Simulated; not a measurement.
# P2Tl2O8, r2SCAN: a self-consistent calculation at fixed positions

Program: an electronic-structure code (development build), plane waves with its own PAW datasets. The cell is a known structure type with other elements put in, at an estimated volume, with no exact symmetry. It was generated, and needn't be a real material. It carries a charge of +2 e.

## Input

Lengths are in Å, energies in eV and positions fractional. Keys for the starting density, mixing and convergence are left out.

```yaml
crystal:
  lattice:
    - [2.55360483, 3.87392726, -0.01693346]
    - [2.66076602, -3.9461039, -0.01701259]
    - [0.04449225, -6.923e-05, -6.8324071]
  atoms:
    - { symbol: P, position: [0.355411, 0.626295, 0.747775] }
    - { symbol: P, position: [0.649883, 0.357543, 0.24001] }
    - { symbol: Tl, position: [0.023554, 0.002997, 0.994999] }
    - { symbol: Tl, position: [0.999091, 0.986948, 0.499587] }
    - { symbol: O, position: [0.703633, 0.768388, 0.733793] }
    - { symbol: O, position: [0.302775, 0.239623, 0.242371] }
    - { symbol: O, position: [0.764171, 0.704579, 0.26085] }
    - { symbol: O, position: [0.22469, 0.283807, 0.746391] }
    - { symbol: O, position: [0.244787, 0.765839, 0.931566] }
    - { symbol: O, position: [0.749775, 0.241698, 0.428695] }
    - { symbol: O, position: [0.758164, 0.237066, 0.064733] }
    - { symbol: O, position: [0.252083, 0.767919, 0.572414] }
kpoints:
  mp_grid: { grid: [4, 4, 3], shift: [0.0, 0.5, 0.0] }
magnetization:
  spin_polarized: false
scf:
  occupations: { method: gaussian, width: 0.0299 }
  lower_state_search: "off"
hamiltonian:
  pseudopotentials: { kind: paw }
  xc: r2scan
total_charge: 2
basis:
  ecutwfc: 500
```

## Result

- Free energy: -28994.5711 eV per cell, -2416.2143 eV per atom (its zero depends on the PAW datasets)
- Energy extrapolated to zero smearing: -28994.5690 eV per cell
- Valence electrons: 82
- k-points at the start of the run: 24
- Spin: not polarised

Electrons near each atom are the smooth valence density's integral over a sphere (radii in Å: P 1.39, Tl 1.40, O 0.95). The spheres may overlap, only waves up to 11 Å⁻¹ are summed, and the values aren't ionic charges.

| Atom | Electrons |
|---|---|
| P 1 | 9.71 |
| P 2 | 10.10 |
| Tl 3 | 11.65 |
| Tl 4 | 11.58 |
| O 5 | 5.95 |
| O 6 | 5.93 |
| O 7 | 5.86 |
| O 8 | 5.94 |
| O 9 | 5.89 |
| O 10 | 5.82 |
| O 11 | 5.90 |
| O 12 | 5.90 |

Long-wave Fourier components of the smooth valence density, as the integral over the cell of the density times exp(-iG·r), in electrons:

| h k l | d, Å | Re | Im |
|---|---|---|---|
| 0 0 1 | 6.832 | -0.49 | 0.46 |
| 0 1 0 | 4.393 | 14.9 | 0.24 |
| 1 0 0 | 4.283 | 13.2 | -1.10 |
| 1 -1 0 | 3.909 | 14.4 | -1.89 |
| 0 1 1 | 3.713 | -11.6 | -1.08 |
| 0 1 -1 | 3.677 | 11.8 | -2.79 |
| 1 0 1 | 3.647 | 12.3 | -1.34 |
| 1 0 -1 | 3.611 | -11.6 | -2.64 |
| 0 0 2 | 3.416 | 4.69 | -0.69 |
| 1 -1 1 | 3.393 | -10.8 | -0.22 |
| 1 -1 -1 | 3.393 | 9.11 | -0.84 |
| 0 1 2 | 2.711 | 16.0 | 0.63 |
| 1 0 2 | 2.685 | 14.7 | 0.23 |
| 0 1 -2 | 2.683 | 15.9 | 0.33 |

This state isn't known to be the ground state.
